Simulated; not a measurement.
# Cr2Cl4, PBE +U: a self-consistent calculation at fixed positions

Program: an electronic-structure code (development build), plane waves with its own PAW datasets. The cell is a known structure type with other elements put in, at an estimated volume. It was generated, and needn't be a real material.

## Input

Lengths are in Å, energies in eV and positions fractional. Keys for the starting density, mixing and convergence are left out.

```yaml
crystal:
  lattice:
    - [5.8847025, 0.0, 0.0]
    - [0.0, 5.8847025, 0.0]
    - [0.0, 0.0, 3.86831906]
  atoms:
    - { symbol: Cr, position: [0.0, 0.0, 0.0], spin: 4.0 }
    - { symbol: Cr, position: [0.5, 0.5, 0.5], spin: 4.0 }
    - { symbol: Cl, position: [0.304, 0.304, 0.0] }
    - { symbol: Cl, position: [0.696, 0.696, 0.0] }
    - { symbol: Cl, position: [0.804, 0.196, 0.5] }
    - { symbol: Cl, position: [0.196, 0.804, 0.5] }
kpoints:
  mp_grid: { grid: [3, 3, 5], shift: [0.5, 0.5, 0.5] }
magnetization:
  spin_polarized: true
scf:
  occupations: { method: fermi_dirac }
hamiltonian:
  pseudopotentials: { kind: paw }
  xc: pbe
  hubbard:
    projectors: all-electron-ortho-atomic
    sites: [{ species: Cr, l: d, u_eff: 2.03 }]
basis:
  ecutwfc: 420
```

## Result

- Free energy: -11077.2844 eV per cell, -1846.2141 eV per atom (its zero depends on the PAW datasets)
- Energy extrapolated to zero smearing: -11077.2536 eV per cell
- Valence electrons: 56
- k-points at the start of the run: 9
- Spin: collinear
- Total spin moment of the cell: about 8.0 μB

Electrons near each atom are the smooth valence density's integral over a sphere (radii in Å: Cr 1.40, Cl 1.28). The spheres may overlap, only waves up to 11 Å⁻¹ are summed, and the values aren't ionic charges. The spin moments are the program's own, from other spheres that don't overlap.

| Atom | Electrons | Spin moment, μB |
|---|---|---|
| Cr 1 | 12.91 | 3.60 |
| Cr 2 | 12.91 | 3.60 |
| Cl 3 | 6.25 | -0.04 |
| Cl 4 | 6.25 | -0.04 |
| Cl 5 | 6.25 | -0.04 |
| Cl 6 | 6.25 | -0.04 |

Long-wave Fourier components of the smooth valence density, as the integral over the cell of the density times exp(-iG·r), in electrons:

| h k l | d, Å | Re | Im |
|---|---|---|---|
| 1 1 0 | 4.161 | 24.0 | 0.00 |
| 1 -1 0 | 4.161 | 24.0 | 0.00 |
| 0 1 1 | 3.232 | 14.3 | 0.00 |
| 0 1 -1 | 3.232 | 14.3 | 0.00 |
| 1 0 1 | 3.232 | 14.3 | 0.00 |
| 1 0 -1 | 3.232 | 14.3 | 0.00 |
| 0 2 0 | 2.942 | 7.96 | 0.00 |
| 2 0 0 | 2.942 | 7.96 | 0.00 |
| 1 1 1 | 2.833 | -11.5 | 0.00 |
| 1 1 -1 | 2.833 | -11.5 | 0.00 |
| 1 -1 1 | 2.833 | 11.5 | 0.00 |
| 1 -1 -1 | 2.833 | 11.5 | 0.00 |
| 1 2 0 | 2.632 | 6.70 | 0.00 |
| 1 -2 0 | 2.632 | -6.70 | 0.00 |

This state isn't known to be the ground state.
